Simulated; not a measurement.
# Nb2In2S4, r2SCAN with spin-orbit coupling: a self-consistent calculation at fixed positions

Program: an electronic-structure code (development build), plane waves with its own PAW datasets. The cell is a known structure type with other elements put in, then strained and with its atoms displaced. It was generated, and needn't be a real material.

## Input

Lengths are in Å, energies in eV and positions fractional. Keys for the starting density, mixing and convergence are left out.

```yaml
crystal:
  lattice:
    - [-0.016883, 5.559333, -0.054157]
    - [5.517562, -0.016883, -0.005593]
    - [2.755977, 2.82581, -5.894901]
  atoms:
    - { symbol: Nb, position: [0.973765, 0.96725, 0.029648], spin: 1, spin_axis: [0.38847, 0.39832, -0.83092] }
    - { symbol: Nb, position: [0.770761, 0.274725, 0.502501], spin: 1, spin_axis: [0.38847, 0.39832, -0.83092] }
    - { symbol: In, position: [0.48824, 0.518144, 0.026986] }
    - { symbol: In, position: [0.231742, 0.75724, 0.487889] }
    - { symbol: S, position: [0.359348, 0.389004, 0.697232] }
    - { symbol: S, position: [0.641231, 0.113213, 0.24014] }
    - { symbol: S, position: [0.8615, 0.87512, 0.751491] }
    - { symbol: S, position: [0.089929, 0.634171, 0.256138] }
kpoints:
  mp_grid: { grid: [4, 4, 3], shift: [0.0, 0.0, 0.0] }
magnetization:
  noncollinear: true
  spin_orbit: true
scf:
  occupations: { method: fermi_dirac }
hamiltonian:
  pseudopotentials: { kind: paw_fr }
  xc: r2scan
basis:
  ecutwfc: 500
```

## Result

- Free energy: -23943.3794 eV per cell, -2992.9224 eV per atom (its zero depends on the PAW datasets)
- Energy extrapolated to zero smearing: -23943.2908 eV per cell
- Valence electrons: 76
- k-points at the start of the run: 48
- Spin: spinor wavefunctions
- Total spin moment of the cell: about (1.3, 1.3, -2.8) μB

Electrons near each atom are the smooth valence density's integral over a sphere (radii in Å: Nb 1.40, In 1.40, S 1.32). The spheres may overlap, only waves up to 11 Å⁻¹ are summed, and the values aren't ionic charges. The spin moments are the program's own, under a smooth weight round each atom that overlaps its neighbours', so an atom can show some of a neighbour's spin and they needn't add up to the total.

| Atom | Electrons | Spin moment (x, y, z), μB |
|---|---|---|
| Nb 1 | 11.60 | 0.36, 0.36, -0.76 |
| Nb 2 | 11.52 | 0.38, 0.39, -0.82 |
| In 3 | 11.59 | 0.00, 0.00, 0.00 |
| In 4 | 11.73 | 0.02, 0.02, -0.04 |
| S 5 | 5.53 | 0.02, 0.02, -0.04 |
| S 6 | 5.62 | 0.02, 0.02, -0.05 |
| S 7 | 5.61 | 0.02, 0.02, -0.05 |
| S 8 | 5.97 | 0.04, 0.04, -0.10 |

Long-wave Fourier components of the smooth valence density, as the integral over the cell of the density times exp(-iG·r), in electrons:

| h k l | d, Å | Re | Im |
|---|---|---|---|
| 0 0 1 | 5.864 | -1.71 | -4.80 |
| 1 0 1 | 5.060 | -2.07 | 1.69 |
| 0 1 1 | 4.997 | 3.58 | 2.77 |
| 0 1 0 | 4.989 | -1.46 | 4.32 |
| 1 0 0 | 4.986 | 3.02 | 1.62 |
| 1 -1 0 | 3.928 | 0.25 | 0.32 |
| 1 1 1 | 3.904 | 0.30 | 0.08 |
| 1 -1 1 | 3.282 | 28.5 | 12.1 |
| 1 1 2 | 3.272 | 32.5 | -15.0 |
| 1 -1 -1 | 3.245 | 30.3 | -6.83 |
| 1 1 0 | 3.228 | 29.1 | 12.7 |
| 1 0 2 | 3.227 | 0.57 | 0.55 |
| 0 1 2 | 3.193 | -4.34 | 3.03 |
| 0 1 -1 | 3.187 | -0.23 | 2.39 |

This state isn't known to be the ground state.
